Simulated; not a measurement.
# Pb2SrAl2H6Cs2Be2, r2SCAN: a self-consistent calculation at fixed positions

Program: an electronic-structure code (development build), plane waves with its own PAW datasets. The cell is a stack of two films. It was generated, and needn't be a real material.

## Input

Lengths are in Å, energies in eV and positions fractional. Keys for the starting density, mixing and convergence are left out.

```yaml
crystal:
  lattice:
    - [6.087812, 0.028585, 0.054426]
    - [-0.784287, -4.48764, -0.074888]
    - [0.108017, 0.17992, 12.126842]
  atoms:
    - { symbol: Pb, position: [0.037436, 0.624861, 0.075597] }
    - { symbol: Pb, position: [0.62354, 0.426872, 0.155159] }
    - { symbol: Sr, position: [0.964407, 0.093512, 0.270995] }
    - { symbol: Al, position: [0.392486, 0.794572, 0.200193] }
    - { symbol: Al, position: [0.261946, 0.21191, 0.043145] }
    - { symbol: H, position: [0.052544, 0.524635, 0.736039] }
    - { symbol: H, position: [0.53714, 0.839024, 0.560751] }
    - { symbol: Cs, position: [0.565806, 0.749166, 0.820822] }
    - { symbol: Cs, position: [0.055683, 0.634026, 0.475051] }
    - { symbol: H, position: [0.260792, 0.238735, 0.861529] }
    - { symbol: H, position: [0.760802, 0.149836, 0.432327] }
    - { symbol: H, position: [0.34053, 0.153641, 0.436255] }
    - { symbol: H, position: [0.847926, 0.230755, 0.856683] }
    - { symbol: Be, position: [0.044555, 0.319551, 0.809662] }
    - { symbol: Be, position: [0.561273, 0.055533, 0.470221] }
kpoints:
  mp_grid: { grid: [3, 4, 2], shift: [0.0, 0.5, 0.0] }
magnetization:
  spin_polarized: false
scf:
  occupations: { method: cold, width: 0.0194 }
  lower_state_search: "off"
hamiltonian:
  pseudopotentials: { kind: paw }
  xc: r2scan
basis:
  ecutwfc: 500
```

## Result

- Free energy: -40129.7209 eV per cell, -2675.3147 eV per atom (its zero depends on the PAW datasets)
- Energy extrapolated to zero smearing: -40129.7213 eV per cell
- Valence electrons: 72
- k-points at the start of the run: 12
- Spin: not polarised

Electrons near each atom are the smooth valence density's integral over a sphere (radii in Å: Pb 1.40, Sr 1.40, Al 1.40, H 0.66, Cs 1.40, Be 1.31). The spheres may overlap, only waves up to 11 Å⁻¹ are summed, and the values aren't ionic charges.

| Atom | Electrons |
|---|---|
| Pb 1 | 12.38 |
| Pb 2 | 12.40 |
| Sr 3 | 8.11 |
| Al 4 | 2.17 |
| Al 5 | 2.06 |
| H 6 | 0.73 |
| H 7 | 0.67 |
| Cs 8 | 6.70 |
| Cs 9 | 6.71 |
| H 10 | 0.66 |
| H 11 | 0.78 |
| H 12 | 0.66 |
| H 13 | 0.75 |
| Be 14 | 2.28 |
| Be 15 | 2.12 |

Long-wave Fourier components of the smooth valence density, as its integral over the cell times exp(-iG·r), in electrons:

| h k l | d, Å | Re | Im |
|---|---|---|---|
| 0 0 1 | 12.121 | 14.4 | -20.2 |
| 0 0 2 | 6.061 | -2.03 | -9.55 |
| 1 0 0 | 5.992 | 8.95 | 4.44 |
| 1 0 1 | 5.398 | 2.69 | -5.45 |
| 1 0 -1 | 5.345 | -4.65 | 9.40 |
| 0 1 0 | 4.482 | -12.5 | 4.48 |
| 1 0 2 | 4.287 | 9.00 | -7.76 |
| 0 1 -1 | 4.246 | -4.87 | -2.40 |
| 1 0 -2 | 4.235 | 4.60 | -7.26 |
| 0 1 1 | 4.164 | -16.4 | 5.14 |
| 0 0 3 | 4.040 | -18.8 | -11.2 |
| 1 -1 0 | 3.938 | -5.45 | -5.04 |
| 1 -1 1 | 3.784 | -9.57 | -6.94 |
| 1 -1 -1 | 3.708 | 11.2 | -5.19 |

This state isn't known to be the ground state.
